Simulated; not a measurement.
# Y2Se6Ag2Ba2, r2SCAN with spin-orbit coupling: a self-consistent calculation at fixed positions

Program: an electronic-structure code (development build), plane waves with its own PAW datasets. The cell is strained, with displaced atoms. It was generated, and needn't be a real material.

## Input

Lengths are in Å, energies in eV and positions fractional. Keys for the starting density, mixing and convergence are left out.

```yaml
crystal:
  lattice:
    - [4.237125, -0.033737, 0.047186]
    - [2.174394, -7.086176, 0.094847]
    - [-0.118393, 0.108033, -10.700822]
  atoms:
    - { symbol: "Y", position: [0.008093, 0.031857, 0.977907] }
    - { symbol: "Y", position: [0.996676, 0.986379, 0.509783] }
    - { symbol: Se, position: [0.610942, 0.736215, 0.94338] }
    - { symbol: Se, position: [0.344881, 0.275214, 0.445966] }
    - { symbol: Se, position: [0.355088, 0.295618, 0.042384] }
    - { symbol: Se, position: [0.684649, 0.698884, 0.515119] }
    - { symbol: Ag, position: [0.548232, 0.883337, 0.73741] }
    - { symbol: Ag, position: [0.467432, 0.066741, 0.240181] }
    - { symbol: Se, position: [0.041628, 0.866879, 0.238031] }
    - { symbol: Se, position: [0.981048, 0.169501, 0.75461] }
    - { symbol: Ba, position: [0.233024, 0.493133, 0.739681] }
    - { symbol: Ba, position: [0.745993, 0.524882, 0.236437] }
kpoints:
  mp_grid: { grid: [5, 3, 2], shift: [0.0, 0.5, 0.5] }
magnetization:
  noncollinear: true
  spin_orbit: true
scf:
  occupations: { method: fermi_dirac }
hamiltonian:
  pseudopotentials: { kind: paw_fr }
  xc: r2scan
basis:
  ecutwfc: 500
```

## Result

- Free energy: -67674.0803 eV per cell, -5639.5067 eV per atom (its zero depends on the PAW datasets)
- Energy extrapolated to zero smearing: -67674.0802 eV per cell
- Valence electrons: 176
- k-points at the start of the run: 15
- Spin: spinor wavefunctions, with every site's spin moment under 0.01 μB

Electrons near each atom are the smooth valence density's integral over a sphere (radii in Å: Y 1.40, Se 1.40, Ag 1.40, Ba 1.40). The spheres may overlap, only waves up to 11 Å⁻¹ are summed, and the values aren't ionic charges.

| Atom | Electrons |
|---|---|
| Y 1 | 8.80 |
| Y 2 | 8.70 |
| Se 3 | 15.15 |
| Se 4 | 15.09 |
| Se 5 | 15.14 |
| Se 6 | 15.10 |
| Ag 7 | 18.16 |
| Ag 8 | 18.19 |
| Se 9 | 15.24 |
| Se 10 | 15.25 |
| Ba 11 | 7.35 |
| Ba 12 | 7.33 |

Long-wave Fourier components of the smooth valence density, as its integral over the cell times exp(-iG·r), in electrons:

| h k l | d, Å | Re | Im |
|---|---|---|---|
| 0 0 1 | 10.697 | 0.84 | -0.38 |
| 0 1 0 | 7.068 | 36.1 | 2.38 |
| 0 1 -1 | 5.952 | 10.1 | -0.19 |
| 0 1 1 | 5.843 | -5.79 | -6.22 |
| 0 0 2 | 5.349 | -10.2 | 1.59 |
| 0 1 -2 | 4.306 | -24.4 | -1.25 |
| 0 1 2 | 4.225 | -26.2 | -3.45 |
| 1 1 0 | 4.075 | -31.9 | -7.34 |
| 1 0 0 | 4.040 | -19.8 | -1.38 |
| 1 1 -1 | 3.843 | -21.6 | -2.37 |
| 1 0 -1 | 3.799 | 8.88 | -7.40 |
| 1 1 1 | 3.775 | 31.6 | -1.11 |
| 1 0 1 | 3.761 | -15.6 | -0.93 |
| 0 0 3 | 3.566 | -7.47 | -1.46 |

This state isn't known to be the ground state.
